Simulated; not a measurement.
# Tb4As8Cu4, PBE: a self-consistent calculation at fixed positions

Program: an electronic-structure code (development build), plane waves with its own PAW datasets. The cell is a slab in vacuum. It was generated, and needn't be a real material.

## Input

Lengths are in Å, energies in eV and positions fractional. Keys for the starting density, mixing and convergence are left out.

```yaml
crystal:
  lattice:
    - [3.999814, 0.0, 0.0]
    - [-0.262265, -9.976207, 0.0]
    - [0.0, 0.0, 17.502359]
  atoms:
    - { symbol: Tb, position: [0.215159, 0.222507, 0.169539] }
    - { symbol: Tb, position: [0.253705, 0.203814, 0.391398] }
    - { symbol: Tb, position: [0.76252, 0.753198, 0.049321] }
    - { symbol: Tb, position: [0.745724, 0.740078, 0.286871] }
    - { symbol: As, position: [0.735489, 0.976719, 0.167738] }
    - { symbol: As, position: [0.769589, 0.97129, 0.388329] }
    - { symbol: As, position: [0.217229, 0.995282, 0.063193] }
    - { symbol: As, position: [0.236492, 0.972634, 0.277093] }
    - { symbol: As, position: [0.743707, 0.334931, 0.059333] }
    - { symbol: As, position: [0.749012, 0.319935, 0.27931] }
    - { symbol: As, position: [0.246963, 0.649042, 0.173099] }
    - { symbol: As, position: [0.298235, 0.630369, 0.392221] }
    - { symbol: Cu, position: [0.751277, 0.480247, 0.166281] }
    - { symbol: Cu, position: [0.753524, 0.466131, 0.395835] }
    - { symbol: Cu, position: [0.240426, 0.49471, 0.054064] }
    - { symbol: Cu, position: [0.261151, 0.477908, 0.280506] }
kpoints:
  mp_grid: { grid: [5, 2, 1], shift: [0.5, 0.5, 0.0] }
magnetization:
  spin_polarized: false
scf:
  occupations: { method: fermi_dirac }
  lower_state_search: "off"
hamiltonian:
  pseudopotentials: { kind: paw }
  xc: pbe
basis:
  ecutwfc: 420
```

## Result

- Free energy: -105111.0658 eV per cell, -6569.4416 eV per atom (its zero depends on the PAW datasets)
- Energy extrapolated to zero smearing: -105109.3961 eV per cell
- Valence electrons: 272
- k-points at the start of the run: 5
- Spin: not polarised

Electrons near each atom are the smooth valence density's integral over a sphere (radii in Å: Tb 1.40, As 1.40, Cu 1.40). The spheres may overlap, only waves up to 11 Å⁻¹ are summed, and the values aren't ionic charges.

| Atom | Electrons |
|---|---|
| Tb 1 | 16.89 |
| Tb 2 | 16.82 |
| Tb 3 | 16.81 |
| Tb 4 | 16.91 |
| As 5 | 13.97 |
| As 6 | 13.88 |
| As 7 | 13.90 |
| As 8 | 13.96 |
| As 9 | 14.01 |
| As 10 | 14.23 |
| As 11 | 14.13 |
| As 12 | 14.01 |
| Cu 13 | 18.59 |
| Cu 14 | 18.34 |
| Cu 15 | 18.34 |
| Cu 16 | 18.58 |

Long-wave Fourier components of the smooth valence density, as its integral over the cell times exp(-iG·r), in electrons:

| h k l | d, Å | Re | Im |
|---|---|---|---|
| 0 0 1 | 17.502 | 30.3 | -189 |
| 0 1 0 | 9.976 | -40.6 | -4.15 |
| 0 0 2 | 8.751 | -30.5 | -8.88 |
| 0 1 1 | 8.667 | -10.3 | 33.4 |
| 0 1 -1 | 8.667 | -0.80 | -21.1 |
| 0 1 2 | 6.579 | 3.52 | 3.70 |
| 0 1 -2 | 6.579 | 1.52 | 1.10 |
| 0 0 3 | 5.834 | 29.7 | -53.6 |
| 0 1 3 | 5.036 | -11.9 | 17.6 |
| 0 1 -3 | 5.036 | -0.04 | 2.04 |
| 0 2 0 | 4.988 | 37.5 | 11.4 |
| 0 2 1 | 4.797 | 8.89 | -13.1 |
| 0 2 -1 | 4.797 | -4.83 | 38.7 |
| 0 0 4 | 4.376 | -27.3 | -20.9 |

This state isn't known to be the ground state.
